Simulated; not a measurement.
# NaBeH3, a composed functional: a self-consistent calculation at fixed positions

Program: an electronic-structure code (development build), plane waves with its own PAW datasets. The cell is disordered. It was generated, and needn't be a real material.

## Input

Lengths are in Å, energies in eV and positions fractional. Keys for the starting density, mixing and convergence are left out.

```yaml
crystal:
  lattice:
    - [3.924161, 0.649994, -0.267982]
    - [-0.375051, 3.154253, -0.395982]
    - [-0.632365, 0.032663, 3.109688]
  atoms:
    - { symbol: Na, position: [0.773876, 0.704067, 0.08936] }
    - { symbol: Be, position: [0.190024, 0.049013, 0.754656] }
    - { symbol: H, position: [0.30771, 0.190694, 0.273909] }
    - { symbol: H, position: [0.221634, 0.505073, 0.583365] }
    - { symbol: H, position: [0.546935, 0.383706, 0.487306] }
kpoints:
  mp_grid: { grid: [5, 6, 6], shift: [0.5, 0.0, 0.0] }
magnetization:
  spin_polarized: false
scf:
  occupations: { method: fermi_dirac }
  lower_state_search: "off"
hamiltonian:
  pseudopotentials: { kind: paw }
  xc: { exchange: r2scan, correlation: pbe }
basis:
  ecutwfc: 500
```

## Result

- Free energy: -1626.5445 eV per cell, -325.3089 eV per atom (its zero depends on the PAW datasets)
- Energy extrapolated to zero smearing: -1626.5375 eV per cell
- Valence electrons: 14
- k-points at the start of the run: 92
- Spin: not polarised

Electrons near each atom are the smooth valence density's integral over a sphere (radii in Å: Na 1.40, Be 1.31, H 0.66). The spheres may overlap, only waves up to 11 Å⁻¹ are summed, and the values aren't ionic charges.

| Atom | Electrons |
|---|---|
| Na 1 | 8.53 |
| Be 2 | 1.79 |
| H 3 | 0.67 |
| H 4 | 0.67 |
| H 5 | 0.66 |

Long-wave Fourier components of the smooth valence density, as its integral over the cell times exp(-iG·r), in electrons:

| h k l | d, Å | Re | Im |
|---|---|---|---|
| 1 0 0 | 3.847 | 0.59 | 5.12 |
| 0 1 0 | 3.187 | -2.47 | 5.21 |
| 0 0 1 | 3.055 | 4.28 | -3.46 |
| 1 0 -1 | 2.763 | -2.09 | 5.72 |
| 1 1 0 | 2.494 | -6.05 | -0.38 |
| 1 -1 0 | 2.417 | 6.08 | -3.05 |
| 0 1 -1 | 2.295 | -2.98 | 4.73 |
| 1 1 -1 | 2.190 | -4.47 | -4.79 |
| 1 0 1 | 2.140 | 3.94 | 4.73 |
| 0 1 1 | 2.126 | 1.85 | 5.20 |
| 1 -1 -1 | 1.998 | 5.83 | 1.09 |
| 2 0 0 | 1.924 | -5.37 | 1.24 |
| 2 0 -1 | 1.857 | -5.22 | -0.97 |
| 1 -1 1 | 1.807 | 2.06 | -4.49 |

This state isn't known to be the ground state.
